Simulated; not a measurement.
# Cd2S6P2, PBE: a self-consistent calculation at fixed positions

Program: an electronic-structure code (development build), plane waves with its own PAW datasets. The cell is a crystal's, with a point defect. It was generated, and needn't be a real material.

## Input

Lengths are in Å, energies in eV and positions fractional. Keys for the starting density, mixing and convergence are left out.

```yaml
crystal:
  lattice:
    - [3.106527, 5.374182, -0.004943]
    - [-3.09907, 5.369877, -0.012328]
    - [-3.093847, 1.778113, 6.487758]
  atoms:
    - { symbol: Cd, position: [0.316742, 0.35568, 0.982322] }
    - { symbol: Cd, position: [0.687818, 0.666063, 0.989312] }
    - { symbol: S, position: [0.026666, 0.907163, 0.136011] }
    - { symbol: P, position: [0.973866, 0.086513, 0.858638] }
    - { symbol: S, position: [0.779818, 0.151767, 0.252037] }
    - { symbol: S, position: [0.079283, 0.50575, 0.252758] }
    - { symbol: S, position: [0.36934, 0.873514, 0.25935] }
    - { symbol: S, position: [0.23025, 0.889563, 0.729845] }
    - { symbol: S, position: [0.893631, 0.486139, 0.754281] }
    - { symbol: P, position: [0.624068, 0.182021, 0.706179] }
kpoints:
  mp_grid: { grid: [4, 4, 3], shift: [0.0, 0.0, 0.5] }
magnetization:
  spin_polarized: false
scf:
  occupations: { method: fermi_dirac }
  lower_state_search: "off"
hamiltonian:
  pseudopotentials: { kind: paw }
  xc: pbe
basis:
  ecutwfc: 420
```

## Result

- Free energy: -23429.6170 eV per cell, -2342.9617 eV per atom (its zero depends on the PAW datasets)
- Energy extrapolated to zero smearing: -23429.5624 eV per cell
- Valence electrons: 86
- k-points at the start of the run: 26
- Spin: not polarised

Electrons near each atom are the smooth valence density's integral over a sphere (radii in Å: Cd 1.40, S 1.32, P 1.39). The spheres may overlap, only waves up to 11 Å⁻¹ are summed, and the values aren't ionic charges.

| Atom | Electrons |
|---|---|
| Cd 1 | 18.65 |
| Cd 2 | 18.75 |
| S 3 | 6.20 |
| P 4 | 6.13 |
| S 5 | 5.35 |
| S 6 | 5.31 |
| S 7 | 5.21 |
| S 8 | 5.44 |
| S 9 | 5.48 |
| P 10 | 4.42 |

Long-wave Fourier components of the smooth valence density, as its integral over the cell times exp(-iG·r), in electrons:

| h k l | d, Å | Re | Im |
|---|---|---|---|
| 0 0 1 | 6.494 | 39.6 | 1.60 |
| 1 0 0 | 5.184 | -2.57 | -0.14 |
| 1 1 0 | 5.183 | -9.63 | -1.18 |
| 0 1 1 | 5.173 | -11.9 | -0.96 |
| 0 1 0 | 4.710 | -10.9 | 0.92 |
| 1 0 -1 | 4.707 | -5.78 | 2.07 |
| 1 1 1 | 4.698 | -10.5 | 0.04 |
| 1 1 -1 | 3.614 | -16.4 | 2.68 |
| 1 0 1 | 3.611 | -9.03 | -1.25 |
| 0 1 2 | 3.601 | -15.2 | -3.13 |
| 0 0 2 | 3.247 | 10.8 | 3.12 |
| 0 1 -1 | 3.159 | -15.9 | 4.02 |
| 1 0 -2 | 3.155 | -14.3 | 2.94 |
| 1 1 2 | 3.149 | -14.8 | -0.76 |

This state isn't known to be the ground state.
